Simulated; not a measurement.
# Ba4Ge2Ga2N2, a composed functional: a self-consistent calculation at fixed positions

Program: an electronic-structure code (development build), plane waves with its own PAW datasets. The cell is a known structure type with other elements put in, at an estimated volume, with no exact symmetry. It was generated, and needn't be a real material.

## Input

Lengths are in Å, energies in eV and positions fractional. Keys for the starting density, mixing and convergence are left out.

```yaml
crystal:
  lattice:
    - [7.42212929, -0.00431416, 0.08428964]
    - [-0.00250493, 4.21797136, 0.03353664]
    - [-2.98181432, 0.07200059, 8.78338677]
  atoms:
    - { symbol: Ba, position: [0.821681, 0.22646, 0.078004] }
    - { symbol: Ba, position: [0.219608, 0.722702, 0.995418] }
    - { symbol: Ba, position: [0.805725, 0.215756, 0.601597] }
    - { symbol: Ba, position: [0.173847, 0.734034, 0.378979] }
    - { symbol: Ge, position: [0.342661, 0.218411, 0.72185] }
    - { symbol: Ge, position: [0.653826, 0.726708, 0.302268] }
    - { symbol: Ga, position: [0.461063, 0.245608, 0.232925] }
    - { symbol: Ga, position: [0.552005, 0.781255, 0.75916] }
    - { symbol: "N", position: [0.172123, 0.229468, 0.164453] }
    - { symbol: "N", position: [0.824758, 0.753154, 0.825383] }
kpoints:
  mp_grid: { grid: [3, 4, 2], shift: [0.5, 0.5, 0.0] }
magnetization:
  spin_polarized: false
scf:
  occupations: { method: fermi_dirac, width: 0.0438 }
  lower_state_search: "off"
hamiltonian:
  pseudopotentials: { kind: paw }
  xc: { exchange: r2scan, correlation: pbe }
basis:
  ecutwfc: 500
```

## Result

- Free energy: -40815.6598 eV per cell, -4081.5660 eV per atom (its zero depends on the PAW datasets)
- Energy extrapolated to zero smearing: -40815.6595 eV per cell
- Valence electrons: 104
- k-points at the start of the run: 12
- Spin: not polarised

Electrons near each atom are the smooth valence density's integral over a sphere (radii in Å: Ba 1.40, Ge 1.40, Ga 1.40, N 1.02). The spheres may overlap, only waves up to 11 Å⁻¹ are summed, and the values aren't ionic charges.

| Atom | Electrons |
|---|---|
| Ba 1 | 7.40 |
| Ba 2 | 7.44 |
| Ba 3 | 7.35 |
| Ba 4 | 7.37 |
| Ge 5 | 12.86 |
| Ge 6 | 13.01 |
| Ga 7 | 12.19 |
| Ga 8 | 12.22 |
| N 9 | 4.79 |
| N 10 | 4.68 |

Long-wave Fourier components of the smooth valence density, as its integral over the cell times exp(-iG·r), in electrons:

| h k l | d, Å | Re | Im |
|---|---|---|---|
| 0 0 1 | 8.816 | 3.23 | -3.73 |
| 1 0 0 | 7.055 | -21.9 | 0.57 |
| 1 0 -1 | 6.599 | 2.63 | -1.94 |
| 1 0 1 | 4.825 | 5.15 | -5.31 |
| 0 0 2 | 4.408 | -35.1 | -2.55 |
| 1 0 -2 | 4.403 | 34.5 | 0.97 |
| 0 1 0 | 4.218 | 4.09 | 0.00 |
| 0 1 1 | 3.828 | -2.51 | 4.12 |
| 0 1 -1 | 3.781 | 2.37 | -7.08 |
| 2 0 -1 | 3.695 | 16.5 | 3.86 |
| 1 1 0 | 3.626 | -15.3 | -0.71 |
| 1 -1 0 | 3.614 | 11.7 | 0.23 |
| 1 -1 -1 | 3.567 | 3.66 | 0.97 |
| 1 1 -1 | 3.541 | -2.59 | 7.69 |

This state isn't known to be the ground state.
